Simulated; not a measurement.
# ZnRh, ωPBEh: a self-consistent calculation at fixed positions

Program: an electronic-structure code (development build), plane waves with its own PAW datasets. The cell is a known structure type with other elements put in, at an estimated volume. It was generated, and needn't be a real material.

## Input

Lengths are in Å, energies in eV and positions fractional. Keys for the starting density, mixing and convergence are left out.

```yaml
crystal:
  lattice:
    - [0.0, 2.32992575, 2.32992575]
    - [2.32992575, 0.0, 2.32992575]
    - [2.32992575, 2.32992575, 0.0]
  atoms:
    - { symbol: Zn, position: [0.0, 0.0, 0.0], spin: 0.0 }
    - { symbol: Rh, position: [0.5, 0.5, 0.5], spin: 1.0 }
kpoints:
  mp_grid: { grid: [7, 7, 7], shift: [0, 0, 0] }
magnetization:
  spin_polarized: true
scf:
  occupations: { method: methfessel_paxton, width: 0.0162 }
hamiltonian:
  pseudopotentials: { kind: paw }
  xc: wpbeh
basis:
  ecutwfc: 420
```

## Result

- Free energy: -9720.9159 eV per cell, -4860.4579 eV per atom (its zero depends on the PAW datasets)
- Energy extrapolated to zero smearing: -9720.9159 eV per cell
- Valence electrons: 29
- k-points at the start of the run: 20
- Spin: collinear
- Total spin moment of the cell: about 0.0 μB

Electrons near each atom are the smooth valence density's integral over a sphere (radii in Å: Zn 1.40, Rh 1.40). The spheres may overlap, only waves up to 11 Å⁻¹ are summed, and the values aren't ionic charges. The spin moments are the program's own, from other spheres that don't overlap.

| Atom | Electrons | Spin moment, μB |
|---|---|---|
| Zn 1 | 12.23 | 0.00 |
| Rh 2 | 16.62 | 0.01 |

Long-wave Fourier components of the smooth valence density, as its integral over the cell times exp(-iG·r), in electrons:

| h k l | d, Å | Re | Im |
|---|---|---|---|
| 0 0 1 | 2.690 | -1.82 | 0.00 |
| 0 1 0 | 2.690 | -1.82 | 0.00 |
| 1 0 0 | 2.690 | -1.82 | 0.00 |
| 1 1 1 | 2.690 | -1.82 | 0.00 |
| 0 1 1 | 2.330 | 15.5 | 0.00 |
| 1 0 1 | 2.330 | 15.5 | 0.00 |
| 1 1 0 | 2.330 | 15.5 | 0.00 |
| 0 1 -1 | 1.647 | 10.1 | 0.00 |
| 1 0 -1 | 1.647 | 10.1 | 0.00 |
| 1 1 2 | 1.647 | 10.1 | 0.00 |
| 1 -1 0 | 1.647 | 10.1 | 0.00 |
| 1 2 1 | 1.647 | 10.1 | 0.00 |
| 2 1 1 | 1.647 | 10.1 | 0.00 |
| 0 1 2 | 1.405 | 1.33 | 0.00 |

This state isn't known to be the ground state.
